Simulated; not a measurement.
# I8Cd2Cs4, a composed functional: a self-consistent calculation at fixed positions

Program: an electronic-structure code (development build), plane waves with its own PAW datasets. The cell matches entry 2020355 of the Crystallography Open Database, at 1.012 times its volume per atom.

## Input

Lengths are in Å, energies in eV and positions fractional. Keys for the starting density, mixing and convergence are left out.

```yaml
crystal:
  lattice:
    - [7.85917132, 0.0, 0.0]
    - [0.0, 8.43151419, 0.0]
    - [-3.93281889, 0.0, 10.37502992]
  atoms:
    - { symbol: I, position: [0.72038, 0.25, 0.14433] }
    - { symbol: I, position: [0.27962, 0.75, 0.85567] }
    - { symbol: Cd, position: [0.08978, 0.25, 0.27708] }
    - { symbol: Cd, position: [0.91022, 0.75, 0.72292] }
    - { symbol: Cs, position: [0.2218, 0.25, 0.90736] }
    - { symbol: Cs, position: [0.7782, 0.75, 0.09264] }
    - { symbol: Cs, position: [0.659, 0.25, 0.46797] }
    - { symbol: Cs, position: [0.341, 0.75, 0.53203] }
    - { symbol: I, position: [0.25455, 0.51188, 0.21362] }
    - { symbol: I, position: [0.74545, 0.01188, 0.78638] }
    - { symbol: I, position: [0.74545, 0.48812, 0.78638] }
    - { symbol: I, position: [0.25455, 0.98812, 0.21362] }
    - { symbol: I, position: [0.18635, 0.25, 0.54617] }
    - { symbol: I, position: [0.81365, 0.75, 0.45383] }
kpoints:
  mp_grid: { grid: [3, 2, 2], shift: [0.0, 0.5, 0.0] }
magnetization:
  spin_polarized: false
scf:
  occupations: { method: fermi_dirac }
  lower_state_search: "off"
hamiltonian:
  pseudopotentials: { kind: paw }
  xc:
    exchange: { pbe: { weight: 1.0, kappa: 1.046, mu: 0.1961 } }
    correlation: lda
basis:
  ecutwfc: 420
```

## Result

- Free energy: -99909.7209 eV per cell, -7136.4086 eV per atom (its zero depends on the PAW datasets)
- Energy extrapolated to zero smearing: -99909.7209 eV per cell
- Valence electrons: 212
- k-points at the start of the run: 4
- Spin: not polarised

Electrons near each atom are the smooth valence density's integral over a sphere (radii in Å: I 1.40, Cd 1.40, Cs 1.40). The spheres may overlap, only waves up to 11 Å⁻¹ are summed, and the values aren't ionic charges.

| Atom | Electrons |
|---|---|
| I 1 | 15.17 |
| I 2 | 15.17 |
| Cd 3 | 18.74 |
| Cd 4 | 18.74 |
| Cs 5 | 6.69 |
| Cs 6 | 6.69 |
| Cs 7 | 6.70 |
| Cs 8 | 6.70 |
| I 9 | 15.17 |
| I 10 | 15.17 |
| I 11 | 15.17 |
| I 12 | 15.17 |
| I 13 | 15.16 |
| I 14 | 15.16 |

Long-wave Fourier components of the smooth valence density, as its integral over the cell times exp(-iG·r), in electrons:

| h k l | d, Å | Re | Im |
|---|---|---|---|
| 0 0 1 | 10.375 | -5.20 | 0.00 |
| 1 0 -1 | 7.350 | 26.4 | 0.00 |
| 1 0 0 | 7.349 | 30.4 | 0.00 |
| 0 1 1 | 6.543 | -41.6 | 0.00 |
| 0 1 -1 | 6.543 | 41.6 | 0.00 |
| 1 1 -1 | 5.541 | 45.8 | 0.00 |
| 1 -1 -1 | 5.541 | -45.8 | 0.00 |
| 1 1 0 | 5.540 | -14.2 | 0.00 |
| 1 -1 0 | 5.540 | 14.2 | 0.00 |
| 1 0 -2 | 5.193 | -21.0 | 0.00 |
| 1 0 1 | 5.191 | -46.2 | 0.00 |
| 0 0 2 | 5.188 | -50.5 | 0.00 |
| 1 1 -2 | 4.422 | -17.4 | 0.00 |
| 1 -1 -2 | 4.422 | 17.4 | 0.00 |

This state isn't known to be the ground state.
